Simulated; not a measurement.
# Lu2Y2F8, a composed functional: a self-consistent calculation at fixed positions

Program: an electronic-structure code (development build), plane waves with its own PAW datasets. The cell is a known structure type with other elements put in, at an estimated volume. It was generated, and needn't be a real material.

## Input

Lengths are in Å, energies in eV and positions fractional. Keys for the starting density, mixing and convergence are left out.

```yaml
crystal:
  lattice:
    - [0.0, 5.145487, 0.0]
    - [5.145487, 0.0, 0.0]
    - [2.572744, 2.572744, -5.450135]
  atoms:
    - { symbol: Lu, position: [0.375, 0.125, 0.75] }
    - { symbol: Lu, position: [0.625, 0.875, 0.25] }
    - { symbol: "Y", position: [0.875, 0.625, 0.75] }
    - { symbol: "Y", position: [0.125, 0.375, 0.25] }
    - { symbol: F, position: [0.1213, 0.7606, 0.92] }
    - { symbol: F, position: [0.2606, 0.9587, 0.42] }
    - { symbol: F, position: [0.4587, 0.3194, 0.92] }
    - { symbol: F, position: [0.8194, 0.6213, 0.42] }
    - { symbol: F, position: [0.8787, 0.2394, 0.08] }
    - { symbol: F, position: [0.7394, 0.0413, 0.58] }
    - { symbol: F, position: [0.5413, 0.6806, 0.08] }
    - { symbol: F, position: [0.1806, 0.3787, 0.58] }
kpoints:
  mp_grid: { grid: [4, 4, 4], shift: [0.0, 0.0, 0.0] }
magnetization:
  spin_polarized: false
scf:
  occupations: { method: gaussian, width: 0.1466 }
  lower_state_search: "off"
hamiltonian:
  pseudopotentials: { kind: paw }
  xc: { exchange: slater, correlation: lyp }
basis:
  ecutwfc: 420
```

## Result

- Free energy: -42496.5757 eV per cell, -3541.3813 eV per atom (its zero depends on the PAW datasets)
- Energy extrapolated to zero smearing: -42496.5313 eV per cell
- Valence electrons: 128
- k-points at the start of the run: 14
- Spin: not polarised

Electrons near each atom are the smooth valence density's integral over a sphere (radii in Å: Lu 1.40, Y 1.40, F 0.96). The spheres may overlap, only waves up to 11 Å⁻¹ are summed, and the values aren't ionic charges.

| Atom | Electrons |
|---|---|
| Lu 1 | 24.07 |
| Lu 2 | 24.07 |
| Y 3 | 9.20 |
| Y 4 | 9.20 |
| F 5 | 6.81 |
| F 6 | 6.81 |
| F 7 | 6.81 |
| F 8 | 6.81 |
| F 9 | 6.81 |
| F 10 | 6.81 |
| F 11 | 6.81 |
| F 12 | 6.81 |

Long-wave Fourier components of the smooth valence density, as its integral over the cell times exp(-iG·r), in electrons:

| h k l | d, Å | Re | Im |
|---|---|---|---|
| 0 1 0 | 4.653 | 17.3 | 0.00 |
| 0 1 1 | 4.653 | 17.3 | 0.00 |
| 1 0 0 | 4.653 | -17.3 | 0.00 |
| 1 0 1 | 4.653 | 17.3 | 0.00 |
| 1 1 0 | 3.026 | -43.3 | 0.00 |
| 1 1 2 | 3.026 | 43.3 | 0.00 |
| 1 -1 1 | 3.026 | 43.3 | 0.00 |
| 1 -1 -1 | 3.026 | -43.3 | 0.00 |
| 0 1 2 | 2.968 | -26.7 | 0.00 |
| 0 1 -1 | 2.968 | -26.7 | 0.00 |
| 1 0 2 | 2.968 | 26.7 | 0.00 |
| 1 0 -1 | 2.968 | -26.7 | 0.00 |
| 0 0 2 | 2.725 | -20.1 | 0.00 |
| 0 2 1 | 2.573 | 11.5 | 0.00 |

This state isn't known to be the ground state.
